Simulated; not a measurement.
# Cs2Dy2Co2Te6, r2SCAN: a self-consistent calculation at fixed positions

Program: an electronic-structure code (development build), plane waves with its own PAW datasets. The cell is a known structure type with other elements put in, at an estimated volume. It was generated, and needn't be a real material.

## Input

Lengths are in Å, energies in eV and positions fractional. Keys for the starting density, mixing and convergence are left out.

```yaml
crystal:
  lattice:
    - [4.339535, 0.0, 0.0]
    - [2.169768, -8.270142, 0.0]
    - [0.0, 0.0, -11.502075]
  atoms:
    - { symbol: Cs, position: [0.74425, 0.5115, 0.75] }
    - { symbol: Cs, position: [0.25575, 0.4885, 0.25] }
    - { symbol: Dy, position: [0.0, 0.0, 0.0] }
    - { symbol: Dy, position: [0.0, 0.0, 0.5] }
    - { symbol: Co, position: [0.46051, 0.07898, 0.75] }
    - { symbol: Co, position: [0.53949, 0.92102, 0.25] }
    - { symbol: Te, position: [0.37729, 0.24542, 0.94335] }
    - { symbol: Te, position: [0.62271, 0.75458, 0.44335] }
    - { symbol: Te, position: [0.62271, 0.75458, 0.05665] }
    - { symbol: Te, position: [0.37729, 0.24542, 0.55665] }
    - { symbol: Te, position: [0.05894, 0.88212, 0.75] }
    - { symbol: Te, position: [0.94106, 0.11788, 0.25] }
kpoints:
  mp_grid: { grid: [4, 2, 2], shift: [0.0, 0.0, 0.5] }
magnetization:
  spin_polarized: false
scf:
  occupations: { method: fermi_dirac }
  lower_state_search: standard
hamiltonian:
  pseudopotentials: { kind: paw }
  xc: r2scan
basis:
  ecutwfc: 500
```

## Result

- Free energy: -84841.3359 eV per cell, -7070.1113 eV per atom (its zero depends on the PAW datasets)
- Energy extrapolated to zero smearing: -84840.9092 eV per cell
- Valence electrons: 188
- k-points at the start of the run: 6
- Spin: not polarised

Electrons near each atom are the smooth valence density's integral over a sphere (radii in Å: Cs 1.40, Dy 1.40, Co 1.39, Te 1.40). The spheres may overlap, only waves up to 11 Å⁻¹ are summed, and the values aren't ionic charges.

| Atom | Electrons |
|---|---|
| Cs 1 | 6.69 |
| Cs 2 | 6.69 |
| Dy 3 | 17.83 |
| Dy 4 | 17.83 |
| Co 5 | 16.32 |
| Co 6 | 16.32 |
| Te 7 | 14.20 |
| Te 8 | 14.20 |
| Te 9 | 14.20 |
| Te 10 | 14.20 |
| Te 11 | 14.19 |
| Te 12 | 14.19 |

Long-wave Fourier components of the smooth valence density, as its integral over the cell times exp(-iG·r), in electrons:

| h k l | d, Å | Re | Im |
|---|---|---|---|
| 0 1 0 | 8.270 | 73.9 | 0.00 |
| 0 1 1 | 6.715 | 14.8 | 0.00 |
| 0 1 -1 | 6.715 | -14.8 | 0.00 |
| 0 0 2 | 5.751 | 4.66 | 0.00 |
| 0 1 2 | 4.722 | -0.70 | 0.00 |
| 0 1 -2 | 4.722 | -0.70 | 0.00 |
| 1 1 0 | 4.197 | -9.82 | 0.00 |
| 1 0 0 | 4.197 | -9.82 | 0.00 |
| 0 2 0 | 4.135 | 10.2 | 0.00 |
| 1 0 1 | 3.943 | 17.3 | 0.00 |
| 1 0 -1 | 3.943 | -17.3 | 0.00 |
| 1 1 1 | 3.943 | -17.3 | 0.00 |
| 1 1 -1 | 3.943 | 17.3 | 0.00 |
| 0 2 1 | 3.891 | 2.86 | 0.00 |

This state isn't known to be the ground state.
